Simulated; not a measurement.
# Cl2Na6, a composed functional: a self-consistent calculation at fixed positions

Program: an electronic-structure code (development build), plane waves with its own PAW datasets. The cell is a known structure type with other elements put in, then strained and with its atoms displaced. It was generated, and needn't be a real material.

## Input

Lengths are in Å, energies in eV and positions fractional. Keys for the starting density, mixing and convergence are left out.

```yaml
crystal:
  lattice:
    - [5.206535, 0.043564, -0.042841]
    - [-2.56554, 4.504597, -0.005438]
    - [-0.075629, -0.054748, 9.059806]
  atoms:
    - { symbol: Cl, position: [0.303414, 0.629632, 0.234378] }
    - { symbol: Cl, position: [0.724188, 0.371146, 0.751395] }
    - { symbol: Na, position: [0.982937, 0.012955, 0.288577] }
    - { symbol: Na, position: [0.98314, 0.991672, 0.767656] }
    - { symbol: Na, position: [0.285358, 0.686325, 0.598653] }
    - { symbol: Na, position: [0.692432, 0.306517, 0.068812] }
    - { symbol: Na, position: [0.385182, 0.637817, 0.899333] }
    - { symbol: Na, position: [0.716887, 0.379258, 0.397344] }
kpoints:
  mp_grid: { grid: [4, 4, 2], shift: [0.0, 0.5, 0.5] }
magnetization:
  spin_polarized: false
scf:
  occupations: { method: cold, width: 0.012 }
  lower_state_search: "off"
hamiltonian:
  pseudopotentials: { kind: paw }
  xc: { exchange: { rpbe: 0.24, slater: 0.76 }, correlation: lda }
basis:
  ecutwfc: 420
```

## Result

- Free energy: -10968.3788 eV per cell, -1371.0474 eV per atom (its zero depends on the PAW datasets)
- Energy extrapolated to zero smearing: -10968.3788 eV per cell
- Valence electrons: 68
- k-points at the start of the run: 16
- Spin: not polarised

Electrons near each atom are the smooth valence density's integral over a sphere (radii in Å: Cl 1.28, Na 1.40). The spheres may overlap, only waves up to 11 Å⁻¹ are summed, and the values aren't ionic charges.

| Atom | Electrons |
|---|---|
| Cl 1 | 6.15 |
| Cl 2 | 6.17 |
| Na 3 | 8.27 |
| Na 4 | 8.29 |
| Na 5 | 8.26 |
| Na 6 | 8.24 |
| Na 7 | 8.28 |
| Na 8 | 8.25 |

Long-wave Fourier components of the smooth valence density, as its integral over the cell times exp(-iG·r), in electrons:

| h k l | d, Å | Re | Im |
|---|---|---|---|
| 0 0 1 | 9.058 | 0.44 | 1.52 |
| 1 0 0 | 4.545 | 1.03 | 3.93 |
| 0 0 2 | 4.529 | -12.5 | 5.86 |
| 0 1 0 | 4.526 | -7.91 | 0.26 |
| 1 -1 0 | 4.481 | -6.35 | 2.88 |
| 1 0 -1 | 4.096 | -10.2 | 3.13 |
| 0 1 -1 | 4.068 | 6.16 | -2.67 |
| 1 0 1 | 4.030 | -0.59 | 0.69 |
| 0 1 1 | 4.030 | -7.94 | -2.74 |
| 1 -1 -1 | 4.029 | 5.07 | 2.49 |
| 1 -1 1 | 4.003 | -1.86 | 3.85 |
| 1 0 -2 | 3.241 | -9.84 | -1.02 |
| 0 1 -2 | 3.220 | -13.8 | -2.15 |
| 1 -1 -2 | 3.199 | -14.0 | -13.4 |

This state isn't known to be the ground state.
